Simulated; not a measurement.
# Lu8Sb4N12, PBE: a self-consistent calculation at fixed positions

Program: an electronic-structure code (development build), plane waves with its own PAW datasets. The cell is disordered. It was generated, and needn't be a real material.

## Input

Lengths are in Å, energies in eV and positions fractional. Keys for the starting density, mixing and convergence are left out.

```yaml
crystal:
  lattice:
    - [7.882994, -0.538193, 0.688743]
    - [-0.322414, 6.719161, -1.220597]
    - [0.798636, -0.931443, 7.133823]
  atoms:
    - { symbol: Lu, position: [0.837173, 0.242767, 0.142387] }
    - { symbol: Lu, position: [0.022621, 0.941584, 0.537939] }
    - { symbol: Lu, position: [0.074348, 0.569442, 0.762199] }
    - { symbol: Lu, position: [0.435332, 0.403102, 0.546314] }
    - { symbol: Lu, position: [0.426294, 0.037163, 0.156362] }
    - { symbol: Lu, position: [0.230955, 0.267712, 0.956158] }
    - { symbol: Lu, position: [0.738584, 0.807912, 0.862409] }
    - { symbol: Lu, position: [0.634837, 0.347623, 0.857696] }
    - { symbol: Sb, position: [0.441682, 0.910619, 0.737927] }
    - { symbol: Sb, position: [0.412207, 0.624214, 0.176379] }
    - { symbol: Sb, position: [0.759554, 0.616772, 0.447372] }
    - { symbol: Sb, position: [0.087536, 0.511191, 0.350584] }
    - { symbol: "N", position: [0.081836, 0.025279, 0.224383] }
    - { symbol: "N", position: [0.24428, 0.72548, 0.030344] }
    - { symbol: "N", position: [0.310559, 0.077992, 0.608122] }
    - { symbol: "N", position: [0.023614, 0.730431, 0.118828] }
    - { symbol: "N", position: [0.03842, 0.940887, 0.894285] }
    - { symbol: "N", position: [0.867575, 0.905439, 0.175807] }
    - { symbol: "N", position: [0.677446, 0.160316, 0.505716] }
    - { symbol: "N", position: [0.717506, 0.010209, 0.645033] }
    - { symbol: "N", position: [0.847, 0.348198, 0.495004] }
    - { symbol: "N", position: [0.567837, 0.409312, 0.213848] }
    - { symbol: "N", position: [0.729123, 0.902018, 0.39365] }
    - { symbol: "N", position: [0.2763, 0.745123, 0.472733] }
kpoints:
  mp_grid: { grid: [3, 3, 3], shift: [0.5, 0.0, 0.5] }
magnetization:
  spin_polarized: false
scf:
  occupations: { method: fermi_dirac, width: 0.0673 }
  lower_state_search: "off"
hamiltonian:
  pseudopotentials: { kind: paw }
  xc: pbe
basis:
  ecutwfc: 420
```

## Result

- Free energy: -148386.8849 eV per cell, -6182.7869 eV per atom (its zero depends on the PAW datasets)
- Energy extrapolated to zero smearing: -148386.7926 eV per cell
- Valence electrons: 320
- k-points at the start of the run: 14
- Spin: not polarised

Electrons near each atom are the smooth valence density's integral over a sphere (radii in Å: Lu 1.40, Sb 1.40, N 1.02). The spheres may overlap, only waves up to 11 Å⁻¹ are summed, and the values aren't ionic charges.

| Atom | Electrons |
|---|---|
| Lu 1 | 23.06 |
| Lu 2 | 22.97 |
| Lu 3 | 22.96 |
| Lu 4 | 22.98 |
| Lu 5 | 22.99 |
| Lu 6 | 23.08 |
| Lu 7 | 23.12 |
| Lu 8 | 23.07 |
| Sb 9 | 13.28 |
| Sb 10 | 13.51 |
| Sb 11 | 13.55 |
| Sb 12 | 13.52 |
| N 13 | 4.52 |
| N 14 | 4.72 |
| N 15 | 4.69 |
| N 16 | 4.60 |
| N 17 | 4.60 |
| N 18 | 4.64 |
| N 19 | 4.69 |
| N 20 | 4.86 |
| N 21 | 4.75 |
| N 22 | 4.79 |
| N 23 | 4.77 |
| N 24 | 4.76 |

Long-wave Fourier components of the smooth valence density, as its integral over the cell times exp(-iG·r), in electrons:

| h k l | d, Å | Re | Im |
|---|---|---|---|
| 1 0 0 | 7.745 | -3.49 | 3.31 |
| 0 0 1 | 6.782 | 12.1 | 14.3 |
| 0 1 0 | 6.489 | -3.92 | -9.86 |
| 1 0 1 | 5.609 | -15.9 | -1.27 |
| 0 1 -1 | 5.562 | 24.0 | -14.9 |
| 1 -1 0 | 5.158 | 4.49 | -18.1 |
| 1 -1 1 | 5.030 | -1.52 | 31.6 |
| 1 1 0 | 4.808 | 0.47 | 30.1 |
| 1 0 -1 | 4.712 | -8.26 | 0.27 |
| 1 1 -1 | 4.136 | 1.07 | 4.32 |
| 0 1 1 | 4.129 | -4.22 | -29.9 |
| 2 0 0 | 3.872 | 2.84 | 3.80 |
| 1 1 1 | 3.739 | -49.0 | -34.6 |
| 2 0 1 | 3.647 | 12.6 | -11.4 |

This state isn't known to be the ground state.
